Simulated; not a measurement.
# K2La2TiO8, a composed functional: a self-consistent calculation at fixed positions

Program: an electronic-structure code (development build), plane waves with its own PAW datasets. The cell is a crystal's, with a point defect. It was generated, and needn't be a real material.

## Input

Lengths are in Å, energies in eV and positions fractional. Keys for the starting density, mixing and convergence are left out.

```yaml
crystal:
  lattice:
    - [3.799152, 0.000223, -0.01261]
    - [0.000223, 3.780045, -0.003756]
    - [-0.044213, -0.013171, 13.263885]
  atoms:
    - { symbol: K, position: [0.255941, 0.241545, 0.581953] }
    - { symbol: K, position: [0.748824, 0.739817, 0.408256] }
    - { symbol: La, position: [0.261784, 0.248838, 0.896955] }
    - { symbol: La, position: [0.747084, 0.724163, 0.1117] }
    - { symbol: Ti, position: [0.215112, 0.258837, 0.251759] }
    - { symbol: O, position: [0.751013, 0.250261, 0.77741] }
    - { symbol: O, position: [0.302177, 0.759953, 0.773948] }
    - { symbol: O, position: [0.222573, 0.743809, 0.23271] }
    - { symbol: O, position: [0.750853, 0.24786, 0.236811] }
    - { symbol: O, position: [0.235114, 0.266838, 0.391209] }
    - { symbol: O, position: [0.738412, 0.737901, 0.610961] }
    - { symbol: O, position: [0.267387, 0.268307, 0.067657] }
    - { symbol: O, position: [0.742594, 0.772312, 0.932077] }
kpoints:
  mp_grid: { grid: [5, 5, 2], shift: [0.5, 0.5, 0.5] }
magnetization:
  spin_polarized: false
scf:
  occupations: { method: fermi_dirac, width: 0.0157 }
  lower_state_search: "off"
hamiltonian:
  pseudopotentials: { kind: paw }
  xc:
    exchange: { pbe: { weight: 1.0, kappa: 0.767, mu: 0.1857 } }
    correlation: { pbe: { weight: 1.0, beta: 0.048 } }
basis:
  ecutwfc: 420
```

## Result

- Free energy: -22537.9028 eV per cell, -1733.6848 eV per atom (its zero depends on the PAW datasets)
- Energy extrapolated to zero smearing: -22537.8954 eV per cell
- Valence electrons: 100
- k-points at the start of the run: 25
- Spin: not polarised

Electrons near each atom are the smooth valence density's integral over a sphere (radii in Å: K 1.40, La 1.40, Ti 1.40, O 0.95). The spheres may overlap, only waves up to 11 Å⁻¹ are summed, and the values aren't ionic charges.

| Atom | Electrons |
|---|---|
| K 1 | 7.89 |
| K 2 | 7.92 |
| La 3 | 8.28 |
| La 4 | 8.30 |
| Ti 5 | 12.50 |
| O 6 | 5.28 |
| O 7 | 5.27 |
| O 8 | 5.81 |
| O 9 | 5.82 |
| O 10 | 5.64 |
| O 11 | 5.28 |
| O 12 | 5.65 |
| O 13 | 5.54 |

Long-wave Fourier components of the smooth valence density, as its integral over the cell times exp(-iG·r), in electrons:

| h k l | d, Å | Re | Im |
|---|---|---|---|
| 0 0 1 | 13.264 | 5.87 | -12.4 |
| 0 0 2 | 6.632 | -11.9 | 1.93 |
| 0 0 3 | 4.421 | -4.10 | 10.4 |
| 1 0 0 | 3.799 | -0.28 | -7.99 |
| 0 1 0 | 3.780 | -2.04 | -8.65 |
| 1 0 -1 | 3.659 | 4.69 | 5.14 |
| 1 0 1 | 3.646 | -6.96 | -4.57 |
| 0 1 -1 | 3.637 | 6.13 | -2.27 |
| 0 1 1 | 3.633 | -5.63 | 2.65 |
| 0 0 4 | 3.316 | -1.04 | -1.85 |
| 1 0 -2 | 3.306 | -3.11 | 5.67 |
| 1 0 2 | 3.287 | -0.66 | 6.26 |
| 0 1 -2 | 3.287 | -2.04 | 5.29 |
| 0 1 2 | 3.281 | 2.21 | 7.45 |

This state isn't known to be the ground state.
